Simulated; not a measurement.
# Ce2B2N2, a composed functional: a self-consistent calculation at fixed positions

Program: an electronic-structure code (development build), plane waves with its own PAW datasets. The cell is a known structure type with other elements put in, then strained and with its atoms displaced. It was generated, and needn't be a real material.

## Input

Lengths are in Å, energies in eV and positions fractional. Keys for the starting density, mixing and convergence are left out.

```yaml
crystal:
  lattice:
    - [3.776888, -0.032636, 0.111494]
    - [1.942277, -6.271383, 0.029166]
    - [-0.103418, -0.014947, -3.483273]
  atoms:
    - { symbol: Ce, position: [0.155932, 0.721972, 0.744699] }
    - { symbol: Ce, position: [0.858459, 0.285293, 0.274455] }
    - { symbol: B, position: [0.463345, 0.079434, 0.725588] }
    - { symbol: B, position: [0.530821, 0.921737, 0.229833] }
    - { symbol: "N", position: [0.342293, 0.331266, 0.752179] }
    - { symbol: "N", position: [0.657186, 0.671216, 0.252555] }
kpoints:
  mp_grid: { grid: [3, 2, 3], shift: [0, 0, 0] }
magnetization:
  spin_polarized: false
scf:
  occupations: { method: fermi_dirac }
hamiltonian:
  pseudopotentials: { kind: paw }
  xc:
    exchange: pbe
    correlation: pbe
    exx: { coeff: 0.463, omega: 0.227 }
basis:
  ecutwfc: 420
```

## Result

The hybrid ran on the mesh above. Its free energy and density were then corrected to a 5×3×5 mesh, by adding the change that a PBE run showed between the two meshes.

- Free energy: -14249.3222 eV per cell, -2374.8870 eV per atom (its zero depends on the PAW datasets)
- Valence electrons: 40
- k-points at the start of the run: 10
- Spin: not polarised

Electrons near each atom are the smooth valence density's integral over a sphere (radii in Å: Ce 1.40, B 1.15, N 1.02). The spheres may overlap, only waves up to 11 Å⁻¹ are summed, and the values aren't ionic charges.

| Atom | Electrons |
|---|---|
| Ce 1 | 9.21 |
| Ce 2 | 9.21 |
| B 3 | 3.07 |
| B 4 | 3.08 |
| N 5 | 4.99 |
| N 6 | 5.01 |

Long-wave Fourier components of the smooth valence density, as its integral over the cell times exp(-iG·r), in electrons:

| h k l | d, Å | Re | Im |
|---|---|---|---|
| 0 1 0 | 6.254 | -3.62 | 0.10 |
| 1 1 0 | 3.629 | 0.95 | -0.57 |
| 1 0 0 | 3.593 | -0.67 | -0.40 |
| 0 0 1 | 3.479 | -1.11 | 0.06 |
| 0 2 0 | 3.127 | -10.6 | 0.45 |
| 0 1 1 | 3.052 | -1.25 | 0.77 |
| 0 1 -1 | 3.028 | 1.48 | 0.49 |
| 1 2 0 | 2.822 | -1.80 | 0.50 |
| 1 -1 0 | 2.773 | -2.08 | 0.16 |
| 1 1 -1 | 2.582 | 10.2 | -0.06 |
| 1 0 -1 | 2.577 | -10.9 | -0.12 |
| 1 1 1 | 2.446 | -9.76 | 0.59 |
| 1 0 1 | 2.429 | 8.99 | -0.42 |
| 0 2 1 | 2.336 | -1.00 | 0.09 |

This state isn't known to be the ground state.
